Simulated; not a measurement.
# GdB2Ru2, PBE: a self-consistent calculation at fixed positions

Program: an electronic-structure code (development build), plane waves with its own PAW datasets. The cell is a crystal's, with a point defect. It was generated, and needn't be a real material.

## Input

Lengths are in Å, energies in eV and positions fractional. Keys for the starting density, mixing and convergence are left out.

```yaml
crystal:
  lattice:
    - [5.588201, 0.003681, -0.002499]
    - [-2.790912, 4.846089, 0.004544]
    - [-0.001376, 0.002094, 3.076467]
  atoms:
    - { symbol: Gd, position: [0.011955, 0.993993, 0.894161] }
    - { symbol: B, position: [0.335908, 0.665141, 0.04247] }
    - { symbol: B, position: [0.69678, 0.322023, 0.026878] }
    - { symbol: Ru, position: [0.622562, 0.013119, 0.36967] }
    - { symbol: Ru, position: [0.453619, 0.433507, 0.480557] }
kpoints:
  mp_grid: { grid: [4, 4, 6], shift: [0.5, 0.0, 0.5] }
magnetization:
  spin_polarized: false
scf:
  occupations: { method: fermi_dirac }
  lower_state_search: "off"
hamiltonian:
  pseudopotentials: { kind: paw }
  xc: pbe
basis:
  ecutwfc: 420
```

## Result

- Free energy: -21392.8214 eV per cell, -4278.5643 eV per atom (its zero depends on the PAW datasets)
- Energy extrapolated to zero smearing: -21392.4281 eV per cell
- Valence electrons: 56
- k-points at the start of the run: 48
- Spin: not polarised

Electrons near each atom are the smooth valence density's integral over a sphere (radii in Å: Gd 1.40, B 1.15, Ru 1.40). The spheres may overlap, only waves up to 11 Å⁻¹ are summed, and the values aren't ionic charges.

| Atom | Electrons |
|---|---|
| Gd 1 | 16.06 |
| B 2 | 2.60 |
| B 3 | 2.86 |
| Ru 4 | 15.52 |
| Ru 5 | 15.16 |

Long-wave Fourier components of the smooth valence density, as its integral over the cell times exp(-iG·r), in electrons:

| h k l | d, Å | Re | Im |
|---|---|---|---|
| 0 1 0 | 4.848 | 13.2 | -5.99 |
| 1 0 0 | 4.844 | -9.55 | 4.47 |
| 1 -1 0 | 4.839 | 14.4 | 5.47 |
| 0 0 1 | 3.076 | -5.39 | -2.54 |
| 1 1 0 | 2.799 | 13.0 | 12.1 |
| 1 -2 0 | 2.796 | -3.04 | 7.89 |
| 2 -1 0 | 2.794 | 4.01 | -12.7 |
| 0 1 1 | 2.599 | 7.22 | 4.72 |
| 1 -1 -1 | 2.598 | -2.27 | -12.9 |
| 1 0 -1 | 2.597 | 13.9 | -13.2 |
| 1 0 1 | 2.597 | 22.6 | 9.29 |
| 0 1 -1 | 2.596 | 9.42 | 3.28 |
| 1 -1 1 | 2.595 | 6.80 | 6.43 |
| 0 2 0 | 2.424 | 20.3 | 4.94 |

This state isn't known to be the ground state.
